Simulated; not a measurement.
# Ir6Al5B2, PBEsol: a self-consistent calculation at fixed positions

Program: an electronic-structure code (development build), plane waves with its own PAW datasets. The cell is a known structure type with other elements put in, at an estimated volume. It was generated, and needn't be a real material.

## Input

Lengths are in Å, energies in eV and positions fractional. Keys for the starting density, mixing and convergence are left out.

```yaml
crystal:
  lattice:
    - [5.959889, 0.0, 0.0]
    - [-2.979944, 5.161417, 0.0]
    - [0.0, 0.0, 5.057454]
  atoms:
    - { symbol: Ir, position: [0.2551, 0.0, 0.2545] }
    - { symbol: Ir, position: [0.7449, 0.7449, 0.7455] }
    - { symbol: Ir, position: [0.0, 0.2551, 0.2545] }
    - { symbol: Ir, position: [0.2551, 0.0, 0.7455] }
    - { symbol: Ir, position: [0.7449, 0.7449, 0.2545] }
    - { symbol: Ir, position: [0.0, 0.2551, 0.7455] }
    - { symbol: Al, position: [0.3333, 0.6667, 0.5] }
    - { symbol: Al, position: [0.6667, 0.3333, 0.5] }
    - { symbol: Al, position: [0.0, 0.5968, 0.0] }
    - { symbol: Al, position: [0.5968, 0.0, 0.0] }
    - { symbol: Al, position: [0.4032, 0.4032, 0.0] }
    - { symbol: B, position: [0.0, 0.0, 0.0] }
    - { symbol: B, position: [0.0, 0.0, 0.5] }
kpoints:
  mp_grid: { grid: [4, 4, 4], shift: [0.0, 0.0, 0.5] }
magnetization:
  spin_polarized: false
scf:
  occupations: { method: gaussian, width: 0.1881 }
  lower_state_search: "off"
hamiltonian:
  pseudopotentials: { kind: paw }
  xc: pbesol
basis:
  ecutwfc: 420
```

## Result

- Free energy: -73722.7282 eV per cell, -5670.9791 eV per atom (its zero depends on the PAW datasets)
- Energy extrapolated to zero smearing: -73722.6653 eV per cell
- Valence electrons: 123
- k-points at the start of the run: 14
- Spin: not polarised

Electrons near each atom are the smooth valence density's integral over a sphere (radii in Å: Ir 1.40, Al 1.40, B 1.15). The spheres may overlap, only waves up to 11 Å⁻¹ are summed, and the values aren't ionic charges.

| Atom | Electrons |
|---|---|
| Ir 1 | 17.06 |
| Ir 2 | 17.06 |
| Ir 3 | 17.06 |
| Ir 4 | 17.06 |
| Ir 5 | 17.06 |
| Ir 6 | 17.06 |
| Al 7 | 2.55 |
| Al 8 | 2.55 |
| Al 9 | 3.08 |
| Al 10 | 3.08 |
| Al 11 | 3.08 |
| B 12 | 4.64 |
| B 13 | 4.72 |

Long-wave Fourier components of the smooth valence density, as its integral over the cell times exp(-iG·r), in electrons:

| h k l | d, Å | Re | Im |
|---|---|---|---|
| 0 1 0 | 5.161 | 28.0 | 0.00 |
| 1 0 0 | 5.161 | 28.0 | 0.00 |
| 1 -1 0 | 5.161 | 28.0 | 0.00 |
| 0 0 1 | 5.058 | -0.62 | 0.00 |
| 0 1 1 | 3.612 | -0.26 | 0.00 |
| 0 1 -1 | 3.612 | -0.26 | 0.00 |
| 1 0 1 | 3.612 | -0.26 | 0.00 |
| 1 0 -1 | 3.612 | -0.26 | 0.00 |
| 1 -1 1 | 3.612 | -0.26 | 0.00 |
| 1 -1 -1 | 3.612 | -0.26 | 0.00 |
| 1 1 0 | 2.980 | -18.0 | -39.9 |
| 2 -1 0 | 2.980 | -18.0 | 39.9 |
| 1 -2 0 | 2.980 | -18.0 | -39.9 |
| 0 2 0 | 2.581 | -14.4 | 0.00 |

This state isn't known to be the ground state.
